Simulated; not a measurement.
# Th4Ag2, PBE: a self-consistent calculation at fixed positions

Program: an electronic-structure code (development build), plane waves with its own PAW datasets. The cell is disordered. It was generated, and needn't be a real material.

## Input

Lengths are in Å, energies in eV and positions fractional. Keys for the starting density, mixing and convergence are left out.

```yaml
crystal:
  lattice:
    - [5.560664, -0.162456, -0.116488]
    - [-0.580227, 5.291899, 0.018823]
    - [0.842205, -0.362575, 6.156092]
  atoms:
    - { symbol: Th, position: [0.350646, 0.70689, 0.025771] }
    - { symbol: Th, position: [0.126958, 0.30774, 0.401608] }
    - { symbol: Th, position: [0.900492, 0.027751, 0.976623] }
    - { symbol: Th, position: [0.584489, 0.292161, 0.671426] }
    - { symbol: Ag, position: [0.213813, 0.834993, 0.596147] }
    - { symbol: Ag, position: [0.808492, 0.715638, 0.376678] }
kpoints:
  mp_grid: { grid: [4, 4, 3], shift: [0.5, 0.0, 0.0] }
magnetization:
  spin_polarized: false
scf:
  occupations: { method: fermi_dirac }
  lower_state_search: "off"
hamiltonian:
  pseudopotentials: { kind: paw }
  xc: pbe
basis:
  ecutwfc: 420
```

## Result

- Free energy: -68112.7544 eV per cell, -11352.1257 eV per atom (its zero depends on the PAW datasets)
- Energy extrapolated to zero smearing: -68112.6188 eV per cell
- Valence electrons: 86
- k-points at the start of the run: 24
- Spin: not polarised

Electrons near each atom are the smooth valence density's integral over a sphere (radii in Å: Th 1.40, Ag 1.40). The spheres may overlap, only waves up to 11 Å⁻¹ are summed, and the values aren't ionic charges.

| Atom | Electrons |
|---|---|
| Th 1 | 8.63 |
| Th 2 | 8.70 |
| Th 3 | 8.66 |
| Th 4 | 8.66 |
| Ag 5 | 18.28 |
| Ag 6 | 18.12 |

Long-wave Fourier components of the smooth valence density, as the integral over the cell of the density times exp(-iG·r), in electrons:

| h k l | d, Å | Re | Im |
|---|---|---|---|
| 0 0 1 | 6.173 | -20.1 | 0.33 |
| 1 0 0 | 5.479 | 10.2 | -4.25 |
| 0 1 0 | 5.265 | 5.67 | 21.3 |
| 1 0 1 | 4.337 | 5.02 | -5.38 |
| 0 1 -1 | 4.117 | -2.93 | -16.4 |
| 1 -1 0 | 4.072 | 3.16 | -9.69 |
| 0 1 1 | 3.903 | 8.45 | -1.51 |
| 1 0 -1 | 3.894 | -17.7 | 10.1 |
| 1 -1 1 | 3.608 | 6.56 | 4.28 |
| 1 1 0 | 3.570 | 7.82 | -0.16 |
| 1 -1 -1 | 3.223 | -6.65 | 32.3 |
| 1 1 1 | 3.136 | 7.69 | 22.8 |
| 0 0 2 | 3.086 | 11.5 | 1.15 |
| 1 1 -1 | 3.046 | 7.80 | -18.0 |

This state isn't known to be the ground state.
